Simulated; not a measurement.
# Cs2Ir2Br6, a composed functional +U: a self-consistent calculation at fixed positions

Program: an electronic-structure code (development build), plane waves with its own PAW datasets. The cell is a known structure type with other elements put in, then strained and with its atoms displaced. It was generated, and needn't be a real material.

## Input

Lengths are in Å, energies in eV and positions fractional. Keys for the starting density, mixing and convergence are left out.

```yaml
crystal:
  lattice:
    - [3.700373, 6.273735, -0.069563]
    - [-3.60295, 6.217487, -0.039874]
    - [-0.025466, -0.054197, 6.30654]
  atoms:
    - { symbol: Cs, position: [0.308731, 0.31541, 0.70404] }
    - { symbol: Cs, position: [0.674614, 0.682846, 0.283511] }
    - { symbol: Ir, position: [0.02007, 0.00765, 0.018107] }
    - { symbol: Ir, position: [0.995555, 0.042992, 0.524792] }
    - { symbol: Br, position: [0.13013, 0.707459, 0.326778] }
    - { symbol: Br, position: [0.344357, 0.841264, 0.74913] }
    - { symbol: Br, position: [0.153562, 0.1779, 0.241279] }
    - { symbol: Br, position: [0.848097, 0.327302, 0.757807] }
    - { symbol: Br, position: [0.670535, 0.178287, 0.271074] }
    - { symbol: Br, position: [0.788178, 0.876255, 0.742743] }
kpoints:
  mp_grid: { grid: [3, 3, 3], shift: [0.0, 0.0, 0.0] }
magnetization:
  spin_polarized: false
scf:
  occupations: { method: tetrahedron }
  lower_state_search: "off"
hamiltonian:
  pseudopotentials: { kind: paw }
  xc:
    exchange: { pbe: { weight: 1.0, kappa: 0.76, mu: 0.1411 } }
    correlation: pbesol
  hubbard:
    projectors: all-electron-ortho-atomic
    sites: [{ species: Br, l: p, u_eff: 5.46 }]
basis:
  ecutwfc: 420
```

## Result

- Free energy: -51334.4734 eV per cell, -5133.4473 eV per atom (its zero depends on the PAW datasets)
- Valence electrons: 94
- k-points at the start of the run: 14
- Spin: not polarised

Electrons near each atom are the smooth valence density's integral over a sphere (radii in Å: Cs 1.40, Ir 1.40, Br 1.40). The spheres may overlap, only waves up to 11 Å⁻¹ are summed, and the values aren't ionic charges.

| Atom | Electrons |
|---|---|
| Cs 1 | 6.70 |
| Cs 2 | 6.69 |
| Ir 3 | 15.72 |
| Ir 4 | 15.93 |
| Br 5 | 6.25 |
| Br 6 | 6.19 |
| Br 7 | 6.35 |
| Br 8 | 6.37 |
| Br 9 | 6.19 |
| Br 10 | 6.15 |

Eigenvalues of the Hubbard occupation matrices (for one spin):

- Br 5 4p: 0.84 0.90 0.98
- Br 6 4p: 0.83 0.93 0.98
- Br 7 4p: 0.82 0.89 0.98
- Br 8 4p: 0.82 0.86 0.98
- Br 9 4p: 0.84 0.93 0.98
- Br 10 4p: 0.85 0.94 0.98

Long-wave Fourier components of the smooth valence density, as its integral over the cell times exp(-iG·r), in electrons:

| h k l | d, Å | Re | Im |
|---|---|---|---|
| 1 0 0 | 6.347 | 29.9 | -0.05 |
| 0 0 1 | 6.306 | -6.39 | 1.23 |
| 0 1 0 | 6.262 | 31.7 | -5.65 |
| 1 1 0 | 6.244 | 25.3 | -7.44 |
| 1 0 -1 | 4.509 | -1.66 | 0.29 |
| 1 1 -1 | 4.476 | 0.12 | -1.37 |
| 0 1 -1 | 4.447 | -0.39 | -0.31 |
| 0 1 1 | 4.439 | 3.89 | 2.36 |
| 1 0 1 | 4.439 | 1.78 | -1.73 |
| 1 1 1 | 4.399 | 1.05 | -3.28 |
| 1 -1 0 | 3.651 | 22.9 | 4.11 |
| 2 1 0 | 3.641 | 22.3 | -5.20 |
| 1 2 0 | 3.593 | 21.3 | -6.71 |
| 2 1 -1 | 3.179 | -2.11 | -2.10 |

This state isn't known to be the ground state.
